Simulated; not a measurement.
# TlBa2Bi2, PBEsol: a self-consistent calculation at fixed positions

Program: an electronic-structure code (development build), plane waves with its own PAW datasets. The cell is a known structure type with other elements put in, then strained and with its atoms displaced. It was generated, and needn't be a real material.

## Input

Lengths are in Å, energies in eV and positions fractional. Keys for the starting density, mixing and convergence are left out.

```yaml
crystal:
  lattice:
    - [-2.576896, 3.881787, 5.161611]
    - [4.935883, -0.067684, -0.05315]
    - [2.46855, 3.718477, -5.087353]
  atoms:
    - { symbol: Tl, position: [0.011479, 0.102197, 0.005442] }
    - { symbol: Ba, position: [0.717734, 0.233141, 0.252073] }
    - { symbol: Ba, position: [0.262633, 0.783638, 0.709651] }
    - { symbol: Bi, position: [0.696958, 0.52728, 0.67513] }
    - { symbol: Bi, position: [0.270576, 0.510581, 0.276652] }
kpoints:
  mp_grid: { grid: [3, 4, 3], shift: [0.5, 0.0, 0.0] }
magnetization:
  spin_polarized: false
scf:
  occupations: { method: fermi_dirac }
  lower_state_search: "off"
hamiltonian:
  pseudopotentials: { kind: paw }
  xc: pbesol
basis:
  ecutwfc: 420
```

## Result

- Free energy: -47507.9802 eV per cell, -9501.5960 eV per atom (its zero depends on the PAW datasets)
- Energy extrapolated to zero smearing: -47507.9303 eV per cell
- Valence electrons: 63
- k-points at the start of the run: 19
- Spin: not polarised

Electrons near each atom are the smooth valence density's integral over a sphere (radii in Å: Tl 1.40, Ba 1.40, Bi 1.40). The spheres may overlap, only waves up to 11 Å⁻¹ are summed, and the values aren't ionic charges.

| Atom | Electrons |
|---|---|
| Tl 1 | 11.33 |
| Ba 2 | 7.36 |
| Ba 3 | 7.36 |
| Bi 4 | 12.90 |
| Bi 5 | 12.95 |

Long-wave Fourier components of the smooth valence density, as its integral over the cell times exp(-iG·r), in electrons:

| h k l | d, Å | Re | Im |
|---|---|---|---|
| 1 0 0 | 6.147 | 3.12 | -1.48 |
| 0 0 1 | 6.037 | 1.16 | -1.77 |
| 1 0 -1 | 5.096 | 21.1 | -0.82 |
| 1 -1 -1 | 4.478 | -12.7 | 3.88 |
| 0 1 0 | 4.404 | -12.2 | -3.17 |
| 1 -1 0 | 4.191 | 2.73 | 5.02 |
| 0 1 1 | 4.086 | 2.01 | -6.19 |
| 1 0 1 | 3.799 | 1.75 | -3.40 |
| 2 -1 -1 | 3.283 | 17.5 | 4.86 |
| 1 -1 -2 | 3.200 | 19.1 | 2.94 |
| 0 1 -1 | 3.193 | 19.0 | -7.10 |
| 1 1 0 | 3.177 | 15.7 | -4.73 |
| 2 0 -1 | 3.123 | 7.69 | -0.89 |
| 1 0 -2 | 3.080 | 3.61 | 0.73 |

This state isn't known to be the ground state.
